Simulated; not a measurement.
# TeW, r2SCAN: a self-consistent calculation at fixed positions

Program: an electronic-structure code (development build), plane waves with its own PAW datasets. The cell is a known structure type with other elements put in, then strained and with its atoms displaced. It was generated, and needn't be a real material.

## Input

Lengths are in Å, energies in eV and positions fractional. Keys for the starting density, mixing and convergence are left out.

```yaml
crystal:
  lattice:
    - [-0.012282, 2.941886, 2.911421]
    - [2.934104, -0.036496, 2.935635]
    - [2.926719, 2.958714, -0.029111]
  atoms:
    - { symbol: Te, position: [0.479498, 0.526236, 0.465849] }
    - { symbol: W, position: [0.976378, 0.982984, 0.003744] }
kpoints:
  mp_grid: { grid: [5, 5, 5], shift: [0.0, 0.5, 0.0] }
magnetization:
  spin_polarized: false
scf:
  occupations: { method: fermi_dirac, width: 0.0665 }
  lower_state_search: "off"
hamiltonian:
  pseudopotentials: { kind: paw }
  xc: r2scan
basis:
  ecutwfc: 500
```

## Result

- Free energy: -17388.5023 eV per cell, -8694.2512 eV per atom (its zero depends on the PAW datasets)
- Energy extrapolated to zero smearing: -17388.4594 eV per cell
- Valence electrons: 30
- k-points at the start of the run: 63
- Spin: not polarised

Electrons near each atom are the smooth valence density's integral over a sphere (radii in Å: Te 1.40, W 1.40). The spheres may overlap, only waves up to 11 Å⁻¹ are summed, and the values aren't ionic charges.

| Atom | Electrons |
|---|---|
| Te 1 | 14.15 |
| W 2 | 12.10 |

Long-wave Fourier components of the smooth valence density, as its integral over the cell times exp(-iG·r), in electrons:

| h k l | d, Å | Re | Im |
|---|---|---|---|
| 0 1 0 | 3.430 | -1.95 | 2.67 |
| 0 0 1 | 3.418 | -1.80 | -2.47 |
| 1 0 0 | 3.393 | -2.04 | -0.09 |
| 1 1 1 | 3.374 | -2.09 | 0.08 |
| 1 0 1 | 2.968 | 15.8 | 3.99 |
| 1 1 0 | 2.938 | 16.0 | 1.49 |
| 0 1 1 | 2.937 | 16.2 | 1.05 |
| 0 1 -1 | 2.107 | 10.3 | -1.78 |
| 1 -1 0 | 2.095 | 10.4 | 2.00 |
| 1 1 2 | 2.081 | 10.0 | 3.29 |
| 1 0 -1 | 2.079 | 10.5 | 0.20 |
| 1 2 1 | 2.075 | 10.3 | 1.51 |
| 2 1 1 | 2.069 | 9.88 | 3.47 |
| 1 -1 1 | 1.798 | -1.34 | -2.43 |

This state isn't known to be the ground state.
